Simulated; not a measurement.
# Li8Pb3, r2SCAN: a self-consistent calculation at fixed positions

Program: an electronic-structure code (development build), plane waves with its own PAW datasets. The cell matches entry 1528240 of the Crystallography Open Database, at 0.990 times its volume per atom.

## Input

Lengths are in Å, energies in eV and positions fractional. Keys for the starting density, mixing and convergence are left out.

```yaml
crystal:
  lattice:
    - [0.0, 4.740356, 0.0]
    - [4.105585, -2.370178, 0.0]
    - [2.736612, 0.0, -10.645284]
  atoms:
    - { symbol: Li, position: [0.1818, 0.3636, 0.4545] }
    - { symbol: Li, position: [0.8182, 0.6364, 0.5455] }
    - { symbol: Li, position: [0.0909, 0.1818, 0.7273] }
    - { symbol: Li, position: [0.9091, 0.8182, 0.2727] }
    - { symbol: Pb, position: [0.4545, 0.909, 0.6364] }
    - { symbol: Pb, position: [0.5455, 0.091, 0.3636] }
    - { symbol: Pb, position: [0.0, 0.0, 0.0] }
    - { symbol: Li, position: [0.2727, 0.5454, 0.1818] }
    - { symbol: Li, position: [0.7273, 0.4546, 0.8182] }
    - { symbol: Li, position: [0.3636, 0.7272, 0.9091] }
    - { symbol: Li, position: [0.6364, 0.2728, 0.0909] }
kpoints:
  mp_grid: { grid: [5, 5, 2], shift: [0.0, 0.5, 0.0] }
magnetization:
  spin_polarized: false
scf:
  occupations: { method: methfessel_paxton, width: 0.0485 }
  lower_state_search: "off"
hamiltonian:
  pseudopotentials: { kind: paw }
  xc: r2scan
basis:
  ecutwfc: 500
```

## Result

- Free energy: -37407.9164 eV per cell, -3400.7197 eV per atom (its zero depends on the PAW datasets)
- Energy extrapolated to zero smearing: -37407.9161 eV per cell
- Valence electrons: 66
- k-points at the start of the run: 18
- Spin: not polarised

Electrons near each atom are the smooth valence density's integral over a sphere (radii in Å: Li 1.40, Pb 1.40). The spheres may overlap, only waves up to 11 Å⁻¹ are summed, and the values aren't ionic charges.

| Atom | Electrons |
|---|---|
| Li 1 | 2.63 |
| Li 2 | 2.63 |
| Li 3 | 2.68 |
| Li 4 | 2.68 |
| Pb 5 | 12.17 |
| Pb 6 | 12.17 |
| Pb 7 | 12.15 |
| Li 8 | 2.49 |
| Li 9 | 2.49 |
| Li 10 | 2.66 |
| Li 11 | 2.66 |

Long-wave Fourier components of the smooth valence density, as the integral over the cell of the density times exp(-iG·r), in electrons:

| h k l | d, Å | Re | Im |
|---|---|---|---|
| 0 0 1 | 10.645 | -3.18 | 0.00 |
| 0 0 2 | 5.323 | 6.36 | 0.00 |
| 0 1 1 | 4.072 | -6.89 | 0.00 |
| 1 0 0 | 4.072 | -6.90 | 0.00 |
| 1 -1 0 | 4.072 | -6.90 | 0.00 |
| 0 1 0 | 3.976 | 20.2 | 0.00 |
| 1 0 1 | 3.976 | 20.1 | 0.00 |
| 1 -1 -1 | 3.976 | 20.1 | 0.00 |
| 0 1 2 | 3.651 | 12.7 | 0.00 |
| 1 0 -1 | 3.651 | 12.7 | 0.00 |
| 1 -1 1 | 3.651 | 12.7 | 0.00 |
| 0 0 3 | 3.548 | 18.5 | 0.00 |
| 0 1 -1 | 3.454 | 4.82 | 0.00 |
| 1 0 2 | 3.454 | 4.77 | 0.00 |

This state isn't known to be the ground state.
